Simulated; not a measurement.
# LiCs2F6Cu, r2SCAN: a self-consistent calculation at fixed positions

Program: an electronic-structure code (development build), plane waves with its own PAW datasets. The cell is a known structure type with other elements put in, at an estimated volume. It was generated, and needn't be a real material.

## Input

Lengths are in Å, energies in eV and positions fractional. Keys for the starting density, mixing and convergence are left out.

```yaml
crystal:
  lattice:
    - [3.114992, 5.395322, 0.0]
    - [-3.114992, 5.395322, 0.0]
    - [0.0, 0.0, 5.070523]
  atoms:
    - { symbol: Li, position: [0.0, 0.0, 0.5] }
    - { symbol: Cs, position: [0.3333, 0.3333, 0.2699] }
    - { symbol: Cs, position: [0.6666, 0.6667, 0.7301] }
    - { symbol: F, position: [0.1388, 0.1392, 0.7618] }
    - { symbol: F, position: [0.722, 0.1388, 0.7618] }
    - { symbol: F, position: [0.1392, 0.722, 0.7618] }
    - { symbol: F, position: [0.278, 0.8608, 0.2382] }
    - { symbol: F, position: [0.8608, 0.8612, 0.2382] }
    - { symbol: F, position: [0.8612, 0.278, 0.2382] }
    - { symbol: Cu, position: [0.0, 0.0, 0.0] }
kpoints:
  mp_grid: { grid: [4, 4, 4], shift: [0.0, 0.0, 0.0] }
magnetization:
  spin_polarized: true
  magnetic_field: -161.84
scf:
  occupations: { method: fermi_dirac }
hamiltonian:
  pseudopotentials: { kind: paw }
  xc: r2scan
basis:
  ecutwfc: 500
```

## Result

- Free energy: -23075.4197 eV per cell, -2307.5420 eV per atom (its zero depends on the PAW datasets)
- Energy extrapolated to zero smearing: -23075.4197 eV per cell
- Valence electrons: 82
- k-points at the start of the run: 24
- Spin: collinear
- Total spin moment of the cell: about -2.0 μB

Electrons near each atom are the smooth valence density's integral over a sphere (radii in Å: Li 1.40, Cs 1.40, F 0.96, Cu 1.40). The spheres may overlap, only waves up to 11 Å⁻¹ are summed, and the values aren't ionic charges. The spin moments are the program's own, from other spheres that don't overlap.

| Atom | Electrons | Spin moment, μB |
|---|---|---|
| Li 1 | 3.73 | 0.00 |
| Cs 2 | 6.67 | 0.00 |
| Cs 3 | 6.67 | 0.00 |
| F 4 | 6.71 | -0.14 |
| F 5 | 6.71 | -0.14 |
| F 6 | 6.71 | -0.14 |
| F 7 | 6.71 | -0.14 |
| F 8 | 6.71 | -0.14 |
| F 9 | 6.71 | -0.14 |
| Cu 10 | 19.28 | -1.18 |

Long-wave Fourier components of the smooth valence density, as its integral over the cell times exp(-iG·r), in electrons:

| h k l | d, Å | Re | Im |
|---|---|---|---|
| 0 1 0 | 5.395 | 27.9 | 0.00 |
| 1 0 0 | 5.395 | 27.9 | 0.00 |
| 1 1 0 | 5.395 | 27.9 | 0.00 |
| 0 0 1 | 5.071 | 15.9 | 0.00 |
| 0 1 1 | 3.695 | 14.1 | 0.00 |
| 0 1 -1 | 3.695 | 15.5 | 0.00 |
| 1 0 1 | 3.695 | 14.1 | 0.00 |
| 1 0 -1 | 3.695 | 15.5 | 0.00 |
| 1 1 1 | 3.695 | 15.5 | 0.00 |
| 1 1 -1 | 3.695 | 14.1 | 0.00 |
| 1 -1 0 | 3.115 | 14.5 | 0.05 |
| 1 2 0 | 3.115 | 14.5 | 0.05 |
| 2 1 0 | 3.115 | 14.5 | -0.05 |
| 0 2 0 | 2.698 | -0.40 | 0.00 |

This state isn't known to be the ground state.
